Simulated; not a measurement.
# Cl2Y2, a composed functional: a self-consistent calculation at fixed positions

Program: an electronic-structure code (development build), plane waves with its own PAW datasets. The cell is a slab in vacuum. It was generated, and needn't be a real material.

## Input

Lengths are in Å, energies in eV and positions fractional. Keys for the starting density, mixing and convergence are left out.

```yaml
crystal:
  lattice:
    - [9.264637, 0.0, 0.0]
    - [0.006, 3.67523, 0.0]
    - [0.0, 0.0, 19.67727272]
  atoms:
    - { symbol: Cl, position: [0.148757, 0.278777, 0.48177513] }
    - { symbol: Cl, position: [0.798236, 0.163725, 0.53916877] }
    - { symbol: "Y", position: [0.571958, 0.789383, 0.56802957] }
    - { symbol: "Y", position: [0.346862, 0.717734, 0.43197043] }
kpoints:
  mp_grid: { grid: [2, 5, 1], shift: [0.0, 0.5, 0.0] }
magnetization:
  spin_polarized: false
scf:
  occupations: { method: fermi_dirac, width: 0.0319 }
  lower_state_search: "off"
hamiltonian:
  pseudopotentials: { kind: paw }
  xc: { exchange: r2scan, correlation: pbesol }
efield:
  axis: 3
  dipole_correction: true
  amplitude: 0.071
basis:
  ecutwfc: 500
```

## Result

- Free energy: -9908.7384 eV per cell, -2477.1846 eV per atom (its zero depends on the PAW datasets)
- Energy extrapolated to zero smearing: -9908.7284 eV per cell
- Valence electrons: 36
- k-points at the start of the run: 6
- Spin: not polarised

Electrons near each atom are the smooth valence density's integral over a sphere (radii in Å: Cl 1.28, Y 1.40). The spheres may overlap, only waves up to 11 Å⁻¹ are summed, and the values aren't ionic charges.

| Atom | Electrons |
|---|---|
| Cl 1 | 6.24 |
| Cl 2 | 6.24 |
| Y 3 | 8.68 |
| Y 4 | 8.68 |

Long-wave Fourier components of the smooth valence density, as its integral over the cell times exp(-iG·r), in electrons:

| h k l | d, Å | Re | Im |
|---|---|---|---|
| 0 0 1 | 19.677 | -33.1 | 0.87 |
| 0 0 2 | 9.839 | 25.5 | -1.62 |
| 1 0 0 | 9.265 | -8.55 | -2.77 |
| 1 0 1 | 8.382 | 0.12 | 1.30 |
| 1 0 -1 | 8.382 | 14.2 | 3.73 |
| 1 0 2 | 6.745 | 8.79 | 0.23 |
| 1 0 -2 | 6.745 | -16.0 | -4.02 |
| 0 0 3 | 6.559 | -15.7 | 2.09 |
| 1 0 3 | 5.353 | -15.9 | -1.34 |
| 1 0 -3 | 5.353 | 14.2 | 3.76 |
| 0 0 4 | 4.919 | 6.09 | -2.17 |
| 2 0 0 | 4.632 | -3.68 | -0.75 |
| 2 0 1 | 4.509 | 7.67 | 3.01 |
| 2 0 -1 | 4.509 | -0.32 | -1.16 |

This state isn't known to be the ground state.
